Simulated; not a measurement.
# TmH2, r2SCAN +U with spin-orbit coupling: a self-consistent calculation at fixed positions

Program: an electronic-structure code (development build), plane waves with its own PAW datasets. The cell matches entry 9009047 of the Crystallography Open Database, at 0.981 times its volume per atom.

## Input

Lengths are in Å, energies in eV and positions fractional. Keys for the starting density, mixing and convergence are left out.

```yaml
crystal:
  lattice:
    - [0.0, 2.528781, 2.528781]
    - [2.528781, 0.0, 2.528781]
    - [2.528781, 2.528781, 0.0]
  atoms:
    - { symbol: Tm, position: [0.0, 0.0, 0.0] }
    - { symbol: H, position: [0.25, 0.25, 0.25] }
    - { symbol: H, position: [0.75, 0.75, 0.75] }
kpoints:
  mp_grid: { grid: [6, 6, 6], shift: [0.0, 0.0, 0.0] }
magnetization:
  noncollinear: true
  spin_orbit: true
scf:
  occupations: { method: methfessel_paxton, width: 0.0319 }
hamiltonian:
  pseudopotentials: { kind: paw_fr }
  xc: r2scan
  hubbard:
    projectors: all-electron-ortho-atomic
    sites: [{ species: Tm, l: f, u_eff: 1.49 }]
basis:
  ecutwfc: 500
```

## Result

- Free energy: -12932.8051 eV per cell, -4310.9350 eV per atom (its zero depends on the PAW datasets)
- Energy extrapolated to zero smearing: -12932.8050 eV per cell
- Valence electrons: 25
- k-points at the start of the run: 112 (the crystal's symmetry wasn't imposed)
- Spin: spinor wavefunctions, with every site's spin moment under 0.01 μB

Electrons near each atom are the smooth valence density's integral over a sphere (radii in Å: Tm 1.40, H 0.66). The spheres may overlap, only waves up to 11 Å⁻¹ are summed, and the values aren't ionic charges.

| Atom | Electrons |
|---|---|
| Tm 1 | 20.93 |
| H 2 | 0.73 |
| H 3 | 0.73 |

Eigenvalues of the Hubbard occupation matrices (spin and orbital together):

- Tm 1 4f: 0.28 0.28 0.99 0.99 0.99 0.99 0.99 0.99 1.00 1.00 1.00 1.00 1.00 1.00

Long-wave Fourier components of the smooth valence density, as its integral over the cell times exp(-iG·r), in electrons:

| h k l | d, Å | Re | Im |
|---|---|---|---|
| 0 1 0 | 2.920 | 15.5 | 0.00 |
| 1 0 0 | 2.920 | 15.5 | 0.00 |
| 1 1 1 | 2.920 | 15.5 | 0.00 |
| 0 0 1 | 2.920 | 15.5 | 0.00 |
| 0 1 1 | 2.529 | 12.8 | 0.00 |
| 1 0 1 | 2.529 | 12.8 | 0.00 |
| 1 1 0 | 2.529 | 12.8 | 0.00 |
| 1 -1 0 | 1.788 | 11.2 | 0.00 |
| 0 1 -1 | 1.788 | 11.2 | 0.00 |
| 1 0 -1 | 1.788 | 11.2 | 0.00 |
| 1 2 1 | 1.788 | 11.2 | 0.00 |
| 2 1 1 | 1.788 | 11.2 | 0.00 |
| 1 1 2 | 1.788 | 11.2 | 0.00 |
| 0 2 1 | 1.525 | 8.34 | 0.00 |

A later search on this cell and these settings reached a state 385 meV per atom lower, so the state above isn't the ground state. An open f shell has many self-consistent states, and a run often ends in a higher one.
